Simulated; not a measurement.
# Mg3Ge2, r2SCAN: a self-consistent calculation at fixed positions

Program: an electronic-structure code (development build), plane waves with its own PAW datasets. The cell is a known structure type with other elements put in, at an estimated volume. It was generated, and needn't be a real material.

## Input

Lengths are in Å, energies in eV and positions fractional. Keys for the starting density, mixing and convergence are left out.

```yaml
crystal:
  lattice:
    - [2.058448, 3.565334, 0.0]
    - [-2.058448, 3.565334, 0.0]
    - [0.0, 0.0, 6.505545]
  atoms:
    - { symbol: Mg, position: [0.0, 0.0, 0.0] }
    - { symbol: Ge, position: [0.3333, 0.3333, 0.235] }
    - { symbol: Ge, position: [0.6666, 0.6667, 0.765] }
    - { symbol: Mg, position: [0.3333, 0.3333, 0.635] }
    - { symbol: Mg, position: [0.6666, 0.6667, 0.365] }
kpoints:
  mp_grid: { grid: [5, 5, 3], shift: [0.0, 0.0, 0.0] }
magnetization:
  spin_polarized: false
scf:
  occupations: { method: fermi_dirac }
  lower_state_search: "off"
hamiltonian:
  pseudopotentials: { kind: paw }
  xc: r2scan
basis:
  ecutwfc: 500
```

## Result

- Free energy: -14384.8366 eV per cell, -2876.9673 eV per atom (its zero depends on the PAW datasets)
- Energy extrapolated to zero smearing: -14384.7911 eV per cell
- Valence electrons: 58
- k-points at the start of the run: 24
- Spin: not polarised

Electrons near each atom are the smooth valence density's integral over a sphere (radii in Å: Mg 1.40, Ge 1.40). The spheres may overlap, only waves up to 11 Å⁻¹ are summed, and the values aren't ionic charges.

| Atom | Electrons |
|---|---|
| Mg 1 | 8.85 |
| Ge 2 | 13.15 |
| Ge 3 | 13.15 |
| Mg 4 | 9.25 |
| Mg 5 | 9.25 |

Long-wave Fourier components of the smooth valence density, as its integral over the cell times exp(-iG·r), in electrons:

| h k l | d, Å | Re | Im |
|---|---|---|---|
| 0 0 1 | 6.505 | -0.54 | 0.00 |
| 0 1 0 | 3.565 | -10.7 | 0.00 |
| 1 0 0 | 3.565 | -10.7 | -0.01 |
| 1 1 0 | 3.565 | -10.7 | -0.01 |
| 0 0 2 | 3.253 | -14.6 | 0.00 |
| 0 1 1 | 3.127 | 3.22 | 0.00 |
| 0 1 -1 | 3.127 | 18.8 | 0.00 |
| 1 0 1 | 3.127 | 3.22 | 0.00 |
| 1 0 -1 | 3.127 | 18.8 | 0.00 |
| 1 1 1 | 3.127 | 18.8 | 0.00 |
| 1 1 -1 | 3.127 | 3.22 | 0.00 |
| 0 1 2 | 2.403 | 1.73 | 0.00 |
| 0 1 -2 | 2.403 | 28.9 | 0.00 |
| 1 0 2 | 2.403 | 1.74 | 0.00 |

This state isn't known to be the ground state.
